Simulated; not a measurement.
# Mn2Rh3Si3, r2SCAN: a self-consistent calculation at fixed positions

Program: an electronic-structure code (development build), plane waves with its own PAW datasets. The cell is a crystal's, with a point defect. It was generated, and needn't be a real material.

## Input

Lengths are in Å, energies in eV and positions fractional. Keys for the starting density, mixing and convergence are left out.

```yaml
crystal:
  lattice:
    - [6.145889, -0.00184, -0.021759]
    - [-3.074538, 5.307299, 0.052361]
    - [-0.012069, 0.026568, 3.422704]
  atoms:
    - { symbol: Mn, position: [0.401731, 0.394063, 0.518986] }
    - { symbol: Mn, position: [0.008412, 0.58521, 0.505956] }
    - { symbol: Rh, position: [0.26784, 0.021094, 0.990904] }
    - { symbol: Rh, position: [0.756946, 0.750329, 0.000129] }
    - { symbol: Rh, position: [0.996877, 0.284106, 0.024268] }
    - { symbol: Si, position: [0.000366, 0.991147, 0.492592] }
    - { symbol: Si, position: [0.339939, 0.674404, 0.020754] }
    - { symbol: Si, position: [0.652651, 0.340688, 0.014622] }
kpoints:
  mp_grid: { grid: [4, 4, 5], shift: [0.0, 0.0, 0.5] }
magnetization:
  spin_polarized: false
scf:
  occupations: { method: fermi_dirac }
  lower_state_search: "off"
hamiltonian:
  pseudopotentials: { kind: paw }
  xc: r2scan
basis:
  ecutwfc: 500
```

## Result

- Free energy: -28971.4886 eV per cell, -3621.4361 eV per atom (its zero depends on the PAW datasets)
- Energy extrapolated to zero smearing: -28971.3285 eV per cell
- Valence electrons: 93
- k-points at the start of the run: 42
- Spin: not polarised

Electrons near each atom are the smooth valence density's integral over a sphere (radii in Å: Mn 1.40, Rh 1.40, Si 1.40). The spheres may overlap, only waves up to 11 Å⁻¹ are summed, and the values aren't ionic charges.

| Atom | Electrons |
|---|---|
| Mn 1 | 14.78 |
| Mn 2 | 14.76 |
| Rh 3 | 16.85 |
| Rh 4 | 16.86 |
| Rh 5 | 16.76 |
| Si 6 | 4.44 |
| Si 7 | 3.87 |
| Si 8 | 4.22 |

Long-wave Fourier components of the smooth valence density, as its integral over the cell times exp(-iG·r), in electrons:

| h k l | d, Å | Re | Im |
|---|---|---|---|
| 1 -1 0 | 5.319 | 13.2 | -8.09 |
| 1 0 0 | 5.317 | 15.6 | -8.02 |
| 0 1 0 | 5.306 | -10.3 | -2.74 |
| 0 0 1 | 3.422 | 14.4 | 0.21 |
| 2 -1 0 | 3.073 | -27.8 | 12.6 |
| 1 -2 0 | 3.066 | -7.68 | -10.5 |
| 1 1 0 | 3.065 | -18.2 | -4.77 |
| 0 1 1 | 2.897 | 21.9 | -0.27 |
| 1 -1 -1 | 2.897 | 2.91 | 3.04 |
| 1 0 1 | 2.880 | 6.94 | 4.43 |
| 1 0 -1 | 2.876 | 4.32 | 8.83 |
| 1 -1 1 | 2.860 | 7.69 | 5.59 |
| 0 1 -1 | 2.856 | 23.5 | 0.30 |
| 2 -2 0 | 2.660 | 6.32 | 1.05 |

This state isn't known to be the ground state.
